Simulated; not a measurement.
# Bi4S4Br4, PBE with spin-orbit coupling: a self-consistent calculation at fixed positions

Program: an electronic-structure code (development build), plane waves with its own PAW datasets. The cell is strained, with displaced atoms. It was generated, and needn't be a real material.

## Input

Lengths are in Å, energies in eV and positions fractional. Keys for the starting density, mixing and convergence are left out.

```yaml
crystal:
  lattice:
    - [7.663096, 0.197712, 0.259552]
    - [0.239128, 9.549673, 0.173901]
    - [0.129776, 0.071891, 3.986741]
  atoms:
    - { symbol: Bi, position: [0.152103, 0.13913, 0.27044] }
    - { symbol: Bi, position: [0.863294, 0.855562, 0.763514] }
    - { symbol: Bi, position: [0.645351, 0.36632, 0.250029] }
    - { symbol: Bi, position: [0.354503, 0.640932, 0.726527] }
    - { symbol: S, position: [0.789749, 0.047718, 0.228341] }
    - { symbol: S, position: [0.191465, 0.952616, 0.750805] }
    - { symbol: S, position: [0.293327, 0.453702, 0.263345] }
    - { symbol: S, position: [0.699229, 0.53224, 0.761756] }
    - { symbol: Br, position: [0.477535, 0.823106, 0.220536] }
    - { symbol: Br, position: [0.530597, 0.195269, 0.768972] }
    - { symbol: Br, position: [0.979876, 0.695599, 0.222013] }
    - { symbol: Br, position: [0.01188, 0.316244, 0.756976] }
kpoints:
  mp_grid: { grid: [3, 2, 5], shift: [0.0, 0.5, 0.5] }
magnetization:
  noncollinear: true
  spin_orbit: true
scf:
  occupations: { method: gaussian, width: 0.0759 }
hamiltonian:
  pseudopotentials: { kind: paw_fr }
  xc: pbe
basis:
  ecutwfc: 420
```

## Result

- Free energy: -64497.6066 eV per cell, -5374.8006 eV per atom (its zero depends on the PAW datasets)
- Energy extrapolated to zero smearing: -64497.6066 eV per cell
- Valence electrons: 112
- k-points at the start of the run: 15
- Spin: spinor wavefunctions, with every site's spin moment under 0.01 μB

Electrons near each atom are the smooth valence density's integral over a sphere (radii in Å: Bi 1.40, S 1.32, Br 1.40). The spheres may overlap, only waves up to 11 Å⁻¹ are summed, and the values aren't ionic charges.

| Atom | Electrons |
|---|---|
| Bi 1 | 12.72 |
| Bi 2 | 12.82 |
| Bi 3 | 12.82 |
| Bi 4 | 12.72 |
| S 5 | 5.23 |
| S 6 | 5.30 |
| S 7 | 5.25 |
| S 8 | 5.35 |
| Br 9 | 6.11 |
| Br 10 | 6.15 |
| Br 11 | 6.23 |
| Br 12 | 6.13 |

Long-wave Fourier components of the smooth valence density, as its integral over the cell times exp(-iG·r), in electrons:

| h k l | d, Å | Re | Im |
|---|---|---|---|
| 0 1 0 | 9.536 | -0.45 | 0.07 |
| 1 0 0 | 7.644 | 0.32 | -0.01 |
| 1 1 0 | 6.112 | 17.5 | 0.30 |
| 1 -1 0 | 5.826 | 15.5 | -2.11 |
| 0 2 0 | 4.768 | -7.17 | 2.01 |
| 1 2 0 | 4.138 | -23.5 | 0.70 |
| 0 0 1 | 3.978 | 0.83 | 0.11 |
| 1 -2 0 | 3.959 | 20.8 | -0.25 |
| 2 0 0 | 3.822 | -5.98 | -0.47 |
| 0 1 1 | 3.716 | -17.1 | 0.60 |
| 0 1 -1 | 3.628 | 19.4 | 1.71 |
| 1 0 1 | 3.627 | 0.05 | 4.74 |
| 2 1 0 | 3.609 | -28.7 | 1.57 |
| 2 -1 0 | 3.489 | 28.9 | -1.59 |

This state isn't known to be the ground state.
